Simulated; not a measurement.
# Fe2O4Ag2, a composed functional: a self-consistent calculation at fixed positions

Program: an electronic-structure code (development build), plane waves with its own PAW datasets. The cell is strained, with displaced atoms. It was generated, and needn't be a real material.

## Input

Lengths are in Å, energies in eV and positions fractional. Keys for the starting density, mixing and convergence are left out.

```yaml
crystal:
  lattice:
    - [1.493274, 2.574061, -0.001556]
    - [-1.524054, 2.591832, -0.004443]
    - [0.011776, -0.014127, 12.346241]
  atoms:
    - { symbol: Fe, position: [0.990425, 0.043988, 0.008649], spin: 4.0 }
    - { symbol: Fe, position: [0.008082, 0.984915, 0.491849], spin: -4.0 }
    - { symbol: O, position: [0.328399, 0.351693, 0.09446] }
    - { symbol: O, position: [0.663239, 0.667217, 0.583169] }
    - { symbol: O, position: [0.36174, 0.312569, 0.430682] }
    - { symbol: O, position: [0.675802, 0.704081, 0.913812] }
    - { symbol: Ag, position: [0.34079, 0.352598, 0.251334] }
    - { symbol: Ag, position: [0.635113, 0.682975, 0.749189] }
kpoints:
  mp_grid: { grid: [7, 7, 2], shift: [0.5, 0.0, 0.0] }
magnetization:
  spin_polarized: true
scf:
  occupations: { method: fermi_dirac }
hamiltonian:
  pseudopotentials: { kind: paw }
  xc: { exchange: { slater: 0.16, pbe: 0.84 }, correlation: pbe }
basis:
  ecutwfc: 420
```

## Result

- Free energy: -26307.0813 eV per cell, -3288.3852 eV per atom (its zero depends on the PAW datasets)
- Energy extrapolated to zero smearing: -26306.9862 eV per cell
- Valence electrons: 94
- k-points at the start of the run: 50
- Spin: collinear
- Total spin moment of the cell: about 3.3 μB

Electrons near each atom are the smooth valence density's integral over a sphere (radii in Å: Fe 1.40, O 0.95, Ag 1.40). The spheres may overlap, only waves up to 11 Å⁻¹ are summed, and the values aren't ionic charges. The spin moments are the program's own, from other spheres that don't overlap.

| Atom | Electrons | Spin moment, μB |
|---|---|---|
| Fe 1 | 15.75 | 3.47 |
| Fe 2 | 16.54 | -0.98 |
| O 3 | 5.72 | 0.22 |
| O 4 | 5.60 | 0.02 |
| O 5 | 5.71 | -0.02 |
| O 6 | 5.63 | 0.26 |
| Ag 7 | 18.22 | 0.01 |
| Ag 8 | 18.18 | 0.02 |

Long-wave Fourier components of the smooth valence density, as its integral over the cell times exp(-iG·r), in electrons:

| h k l | d, Å | Re | Im |
|---|---|---|---|
| 0 0 1 | 12.346 | -0.77 | -1.42 |
| 0 0 2 | 6.173 | 5.88 | -0.79 |
| 0 0 3 | 4.115 | -2.21 | -3.75 |
| 0 0 4 | 3.087 | 39.3 | 0.83 |
| 0 1 0 | 2.619 | 1.93 | -0.19 |
| 1 0 0 | 2.592 | -1.06 | -0.54 |
| 1 1 0 | 2.583 | 3.56 | -0.48 |
| 0 1 -1 | 2.563 | 25.7 | -4.24 |
| 0 1 1 | 2.560 | -26.1 | -1.32 |
| 1 0 1 | 2.537 | -23.0 | -1.09 |
| 1 0 -1 | 2.536 | 25.0 | 3.32 |
| 1 1 -1 | 2.529 | -27.3 | 0.30 |
| 1 1 1 | 2.527 | 25.7 | -4.71 |
| 0 0 5 | 2.469 | -2.64 | -5.47 |

This state isn't known to be the ground state.
